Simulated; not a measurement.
# Fe2F6La2, PBE +U: a self-consistent calculation at fixed positions

Program: an electronic-structure code (development build), plane waves with its own PAW datasets. The cell is a known structure type with other elements put in, at an estimated volume. It was generated, and needn't be a real material.

## Input

Lengths are in Å, energies in eV and positions fractional. Keys for the starting density, mixing and convergence are left out.

```yaml
crystal:
  lattice:
    - [4.09691052, 0.0, 4.09691052]
    - [0.0, 4.09691052, 0.0]
    - [4.09691052, 0.0, -4.09691052]
  atoms:
    - { symbol: Fe, position: [0.0, 0.5, 0.5], spin: 4.0 }
    - { symbol: Fe, position: [0.5, 0.5, 0.0], spin: -4.0 }
    - { symbol: F, position: [0.25, 0.5, 0.25] }
    - { symbol: F, position: [0.75, 0.5, 0.75] }
    - { symbol: F, position: [0.25, 0.5, 0.75] }
    - { symbol: F, position: [0.75, 0.5, 0.25] }
    - { symbol: F, position: [0.0, 0.0, 0.5] }
    - { symbol: F, position: [0.5, 0.0, 0.0] }
    - { symbol: La, position: [0.0, 0.0, 0.0] }
    - { symbol: La, position: [0.5, 0.0, 0.5] }
kpoints:
  mp_grid: { grid: [3, 5, 3], shift: [0.5, 0.0, 0.5] }
magnetization:
  spin_polarized: true
scf:
  occupations: { method: gaussian, width: 0.2231 }
hamiltonian:
  pseudopotentials: { kind: paw }
  xc: pbe
  hubbard:
    projectors: atomic
    sites: [{ species: Fe, l: d, u_eff: 2.43 }]
    double_counting: amf
basis:
  ecutwfc: 420
```

## Result

- Free energy: -26315.5821 eV per cell, -2631.5582 eV per atom (its zero depends on the PAW datasets)
- Energy extrapolated to zero smearing: -26315.5050 eV per cell
- Valence electrons: 96
- k-points at the start of the run: 23 (the crystal's symmetry wasn't imposed)
- Spin: collinear
- Total spin moment of the cell: about 0.0 μB

Electrons near each atom are the smooth valence density's integral over a sphere (radii in Å: Fe 1.40, F 0.96, La 1.40). The spheres may overlap, only waves up to 11 Å⁻¹ are summed, and the values aren't ionic charges. The spin moments are the program's own, from other spheres that don't overlap.

| Atom | Electrons | Spin moment, μB |
|---|---|---|
| Fe 1 | 15.93 | 0.84 |
| Fe 2 | 15.93 | -0.84 |
| F 3 | 6.73 | 0.00 |
| F 4 | 6.73 | 0.00 |
| F 5 | 6.73 | 0.00 |
| F 6 | 6.73 | 0.00 |
| F 7 | 6.72 | 0.00 |
| F 8 | 6.72 | 0.00 |
| La 9 | 8.16 | 0.10 |
| La 10 | 8.16 | -0.10 |

Long-wave Fourier components of the smooth valence density, as its integral over the cell times exp(-iG·r), in electrons:

| h k l | d, Å | Re | Im |
|---|---|---|---|
| 0 1 0 | 4.097 | -26.5 | 0.00 |
| 1 0 1 | 4.097 | -26.5 | 0.00 |
| 1 0 -1 | 4.097 | -26.5 | 0.00 |
| 0 0 2 | 2.897 | 19.4 | 0.00 |
| 1 1 1 | 2.897 | 19.5 | 0.00 |
| 1 1 -1 | 2.897 | 19.5 | 0.00 |
| 1 -1 1 | 2.897 | 19.5 | 0.00 |
| 1 -1 -1 | 2.897 | 19.5 | 0.00 |
| 2 0 0 | 2.897 | 19.5 | 0.00 |
| 0 1 2 | 2.365 | 13.2 | 0.00 |
| 0 1 -2 | 2.365 | 13.2 | 0.00 |
| 2 1 0 | 2.365 | 13.1 | 0.00 |
| 2 -1 0 | 2.365 | 13.1 | 0.00 |
| 0 2 0 | 2.049 | 45.2 | 0.00 |

This state isn't known to be the ground state.
